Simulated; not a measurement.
# Sr2GaTaO6, PBE: a self-consistent calculation at fixed positions

Program: an electronic-structure code (development build), plane waves with its own PAW datasets. The cell is strained, with displaced atoms. It was generated, and needn't be a real material.

## Input

Lengths are in Å, energies in eV and positions fractional. Keys for the starting density, mixing and convergence are left out.

```yaml
crystal:
  lattice:
    - [0.01817, 5.756356, 0.002725]
    - [5.713937, 0.01817, 0.006936]
    - [2.861143, 2.885334, -4.061037]
  atoms:
    - { symbol: Sr, position: [0.754622, 0.255836, 0.49161] }
    - { symbol: Sr, position: [0.253472, 0.748786, 0.488794] }
    - { symbol: Ga, position: [0.999888, 0.996879, 0.999025] }
    - { symbol: Ta, position: [0.515748, 0.511623, 0.987568] }
    - { symbol: O, position: [0.241056, 0.246935, 0.511165] }
    - { symbol: O, position: [0.748442, 0.743934, 0.505116] }
    - { symbol: O, position: [0.20936, 0.260719, 0.024758] }
    - { symbol: O, position: [0.265011, 0.769543, 0.005262] }
    - { symbol: O, position: [0.775504, 0.717973, 0.011389] }
    - { symbol: O, position: [0.728869, 0.227676, 0.997788] }
kpoints:
  mp_grid: { grid: [4, 4, 5], shift: [0.0, 0.0, 0.5] }
magnetization:
  spin_polarized: false
scf:
  occupations: { method: fermi_dirac }
  lower_state_search: "off"
hamiltonian:
  pseudopotentials: { kind: paw }
  xc: pbe
basis:
  ecutwfc: 420
```

## Result

- Free energy: -24220.5502 eV per cell, -2422.0550 eV per atom (its zero depends on the PAW datasets)
- Energy extrapolated to zero smearing: -24220.5502 eV per cell
- Valence electrons: 82
- k-points at the start of the run: 42
- Spin: not polarised

Electrons near each atom are the smooth valence density's integral over a sphere (radii in Å: Sr 1.40, Ga 1.40, Ta 1.40, O 0.95). The spheres may overlap, only waves up to 11 Å⁻¹ are summed, and the values aren't ionic charges.

| Atom | Electrons |
|---|---|
| Sr 1 | 8.02 |
| Sr 2 | 8.01 |
| Ga 3 | 12.61 |
| Ta 4 | 11.55 |
| O 5 | 5.68 |
| O 6 | 5.73 |
| O 7 | 5.67 |
| O 8 | 5.70 |
| O 9 | 5.72 |
| O 10 | 5.71 |

Long-wave Fourier components of the smooth valence density, as its integral over the cell times exp(-iG·r), in electrons:

| h k l | d, Å | Re | Im |
|---|---|---|---|
| 1 0 0 | 4.700 | 2.84 | 0.91 |
| 1 0 1 | 4.696 | 1.56 | 0.12 |
| 0 1 0 | 4.680 | 1.07 | 0.70 |
| 0 1 1 | 4.670 | 1.99 | 0.34 |
| 1 1 1 | 4.068 | 16.3 | -0.52 |
| 0 0 1 | 4.066 | 16.7 | -0.80 |
| 1 -1 0 | 4.042 | 16.1 | -0.53 |
| 1 1 0 | 2.879 | 14.6 | -2.58 |
| 2 0 1 | 2.878 | 15.7 | -0.55 |
| 1 1 2 | 2.872 | 14.4 | 2.36 |
| 1 -1 1 | 2.868 | 14.3 | -0.04 |
| 1 -1 -1 | 2.865 | 14.0 | -1.40 |
| 0 2 1 | 2.857 | 15.5 | 0.08 |
| 2 1 1 | 2.458 | -1.70 | 1.00 |

This state isn't known to be the ground state.
